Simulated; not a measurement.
# O4TbBi2I, r2SCAN: a self-consistent calculation at fixed positions

Program: an electronic-structure code (development build), plane waves with its own PAW datasets. The cell is strained, with displaced atoms. It was generated, and needn't be a real material.

## Input

Lengths are in Å, energies in eV and positions fractional. Keys for the starting density, mixing and convergence are left out.

```yaml
crystal:
  lattice:
    - [3.950597, -0.02302, 0.019807]
    - [-0.02302, 3.911424, -0.054249]
    - [0.048452, -0.132704, 9.581786]
  atoms:
    - { symbol: O, position: [0.508062, 0.007924, 0.856871] }
    - { symbol: O, position: [0.990895, 0.486016, 0.854604] }
    - { symbol: O, position: [0.50321, 0.997915, 0.147074] }
    - { symbol: O, position: [0.990187, 0.509558, 0.143924] }
    - { symbol: Tb, position: [0.006987, 0.00448, 0.995996] }
    - { symbol: Bi, position: [0.494839, 0.504275, 0.742949] }
    - { symbol: Bi, position: [0.499308, 0.517915, 0.261372] }
    - { symbol: I, position: [0.985209, 0.011541, 0.500663] }
kpoints:
  mp_grid: { grid: [5, 5, 2], shift: [0.0, 0.5, 0.0] }
magnetization:
  spin_polarized: false
scf:
  occupations: { method: fermi_dirac }
  lower_state_search: standard
hamiltonian:
  pseudopotentials: { kind: paw }
  xc: r2scan
basis:
  ecutwfc: 500
```

## Result

- Free energy: -44581.5419 eV per cell, -5572.6927 eV per atom (its zero depends on the PAW datasets)
- Energy extrapolated to zero smearing: -44581.5417 eV per cell
- Valence electrons: 90
- k-points at the start of the run: 26
- Spin: not polarised

Electrons near each atom are the smooth valence density's integral over a sphere (radii in Å: O 0.95, Tb 1.40, Bi 1.40, I 1.40). The spheres may overlap, only waves up to 11 Å⁻¹ are summed, and the values aren't ionic charges.

| Atom | Electrons |
|---|---|
| O 1 | 5.72 |
| O 2 | 5.72 |
| O 3 | 5.70 |
| O 4 | 5.70 |
| Tb 5 | 16.76 |
| Bi 6 | 12.69 |
| Bi 7 | 12.68 |
| I 8 | 15.15 |

Long-wave Fourier components of the smooth valence density, as its integral over the cell times exp(-iG·r), in electrons:

| h k l | d, Å | Re | Im |
|---|---|---|---|
| 0 0 1 | 9.579 | 14.6 | 0.46 |
| 0 0 2 | 4.789 | 1.16 | 1.25 |
| 1 0 0 | 3.950 | 6.38 | 1.17 |
| 0 1 0 | 3.910 | 6.48 | -0.25 |
| 1 0 1 | 3.665 | 2.85 | -0.57 |
| 0 1 -1 | 3.656 | 0.99 | -0.01 |
| 1 0 -1 | 3.639 | 2.52 | -1.54 |
| 0 1 1 | 3.586 | 4.26 | 0.40 |
| 0 0 3 | 3.193 | -13.0 | 1.13 |
| 0 1 -2 | 3.071 | 37.1 | -2.25 |
| 1 0 2 | 3.062 | 37.8 | 0.53 |
| 1 0 -2 | 3.033 | 37.7 | 0.54 |
| 0 1 2 | 2.989 | 37.8 | -1.89 |
| 1 -1 0 | 2.795 | 17.4 | 2.43 |

This state isn't known to be the ground state.
